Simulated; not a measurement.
# Cu2O2Cl2, HSE06: a self-consistent calculation at fixed positions

Program: an electronic-structure code (development build), plane waves with its own PAW datasets. The cell is a known structure type with other elements put in, then strained and with its atoms displaced. It was generated, and needn't be a real material.

## Input

Lengths are in Å, energies in eV and positions fractional. Keys for the starting density, mixing and convergence are left out.

```yaml
crystal:
  lattice:
    - [3.527591, 0.001355, 0.005461]
    - [0.001355, 3.538279, 0.003702]
    - [0.009262, 0.006278, 5.975246]
  atoms:
    - { symbol: Cu, position: [0.972778, 0.515092, 0.148338], spin: 1.0 }
    - { symbol: Cu, position: [0.519452, 0.042445, 0.85464], spin: 1.0 }
    - { symbol: O, position: [0.07141, 0.105284, 0.002347], spin: 0.0 }
    - { symbol: O, position: [0.504232, 0.466888, 0.999773], spin: 0.0 }
    - { symbol: Cl, position: [0.949668, 0.482923, 0.623628], spin: 0.0 }
    - { symbol: Cl, position: [0.419098, 0.988361, 0.378066], spin: 0.0 }
kpoints:
  mp_grid: { grid: [5, 5, 3], shift: [0, 0, 0] }
magnetization:
  spin_polarized: true
scf:
  occupations: { method: fermi_dirac, width: 0.0284 }
hamiltonian:
  pseudopotentials: { kind: paw }
  xc: hse06
basis:
  ecutwfc: 420
```

## Result

- Free energy: -16535.2614 eV per cell, -2755.8769 eV per atom (its zero depends on the PAW datasets)
- Energy extrapolated to zero smearing: -16535.2606 eV per cell
- Valence electrons: 64
- k-points at the start of the run: 38
- Spin: collinear
- Total spin moment of the cell: about 4.0 μB

Electrons near each atom are the smooth valence density's integral over a sphere (radii in Å: Cu 1.40, O 0.95, Cl 1.28). The spheres may overlap, only waves up to 11 Å⁻¹ are summed, and the values aren't ionic charges. The spin moments are the program's own, from other spheres that don't overlap.

| Atom | Electrons | Spin moment, μB |
|---|---|---|
| Cu 1 | 19.20 | 0.71 |
| Cu 2 | 19.32 | 0.69 |
| O 3 | 5.69 | 0.80 |
| O 4 | 5.70 | 0.74 |
| Cl 5 | 6.16 | 0.42 |
| Cl 6 | 6.18 | 0.38 |

Long-wave Fourier components of the smooth valence density, as its integral over the cell times exp(-iG·r), in electrons:

| h k l | d, Å | Re | Im |
|---|---|---|---|
| 0 0 1 | 5.975 | 23.8 | -0.22 |
| 0 1 0 | 3.538 | -1.37 | -6.72 |
| 1 0 0 | 3.528 | -0.31 | 1.81 |
| 0 1 1 | 3.047 | 3.59 | 12.6 |
| 1 0 1 | 3.042 | -2.27 | -17.2 |
| 0 1 -1 | 3.042 | -5.49 | -22.7 |
| 1 0 -1 | 3.034 | 0.49 | 19.6 |
| 0 0 2 | 2.988 | 1.24 | 0.04 |
| 1 1 0 | 2.499 | -24.2 | -1.18 |
| 1 -1 0 | 2.497 | -23.1 | -7.06 |
| 1 1 1 | 2.309 | -11.8 | 1.99 |
| 1 -1 1 | 2.305 | -6.58 | -2.41 |
| 1 -1 -1 | 2.304 | -3.73 | -1.97 |
| 1 1 -1 | 2.303 | -1.99 | 0.63 |

This state isn't known to be the ground state.
